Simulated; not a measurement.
# ScSi2, a composed functional: a self-consistent calculation at fixed positions

Program: an electronic-structure code (development build), plane waves with its own PAW datasets. The cell is strained, with displaced atoms. It was generated, and needn't be a real material.

## Input

Lengths are in Å, energies in eV and positions fractional. Keys for the starting density, mixing and convergence are left out.

```yaml
crystal:
  lattice:
    - [1.876699, 3.18067, 0.021259]
    - [-1.840623, 3.159842, 0.009163]
    - [0.01279, 0.018572, 3.936139]
  atoms:
    - { symbol: Sc, position: [0.997083, 0.014216, 0.00015] }
    - { symbol: Si, position: [0.332031, 0.336143, 0.501792] }
    - { symbol: Si, position: [0.669691, 0.652426, 0.498815] }
kpoints:
  mp_grid: { grid: [6, 6, 5], shift: [0.0, 0.5, 0.5] }
magnetization:
  spin_polarized: false
scf:
  occupations: { method: fermi_dirac }
  lower_state_search: "off"
hamiltonian:
  pseudopotentials: { kind: paw }
  xc: { exchange: rpbe, correlation: vwn5 }
basis:
  ecutwfc: 420
```

## Result

- Free energy: -3468.4947 eV per cell, -1156.1649 eV per atom (its zero depends on the PAW datasets)
- Energy extrapolated to zero smearing: -3468.4675 eV per cell
- Valence electrons: 19
- k-points at the start of the run: 90
- Spin: not polarised

Electrons near each atom are the smooth valence density's integral over a sphere (radii in Å: Sc 1.40, Si 1.40). The spheres may overlap, only waves up to 11 Å⁻¹ are summed, and the values aren't ionic charges.

| Atom | Electrons |
|---|---|
| Sc 1 | 9.68 |
| Si 2 | 4.24 |
| Si 3 | 4.25 |

Long-wave Fourier components of the smooth valence density, as its integral over the cell times exp(-iG·r), in electrons:

| h k l | d, Å | Re | Im |
|---|---|---|---|
| 0 0 1 | 3.936 | 3.76 | 0.00 |
| 1 0 0 | 3.223 | 5.40 | 0.14 |
| 0 1 0 | 3.191 | 5.18 | -0.67 |
| 1 1 0 | 3.170 | 5.41 | -0.53 |
| 1 0 1 | 2.506 | 5.99 | 0.09 |
| 1 0 -1 | 2.481 | 5.86 | 0.10 |
| 1 1 1 | 2.480 | 5.81 | -0.37 |
| 0 1 -1 | 2.480 | 5.93 | -0.45 |
| 0 1 1 | 2.478 | 5.94 | -0.46 |
| 1 1 -1 | 2.458 | 5.74 | -0.35 |
| 0 0 2 | 1.968 | 4.05 | -0.01 |
| 1 -1 0 | 1.859 | 3.52 | 0.40 |
| 2 1 0 | 1.846 | 3.42 | -0.20 |
| 1 2 0 | 1.828 | 3.30 | -0.58 |

This state isn't known to be the ground state.
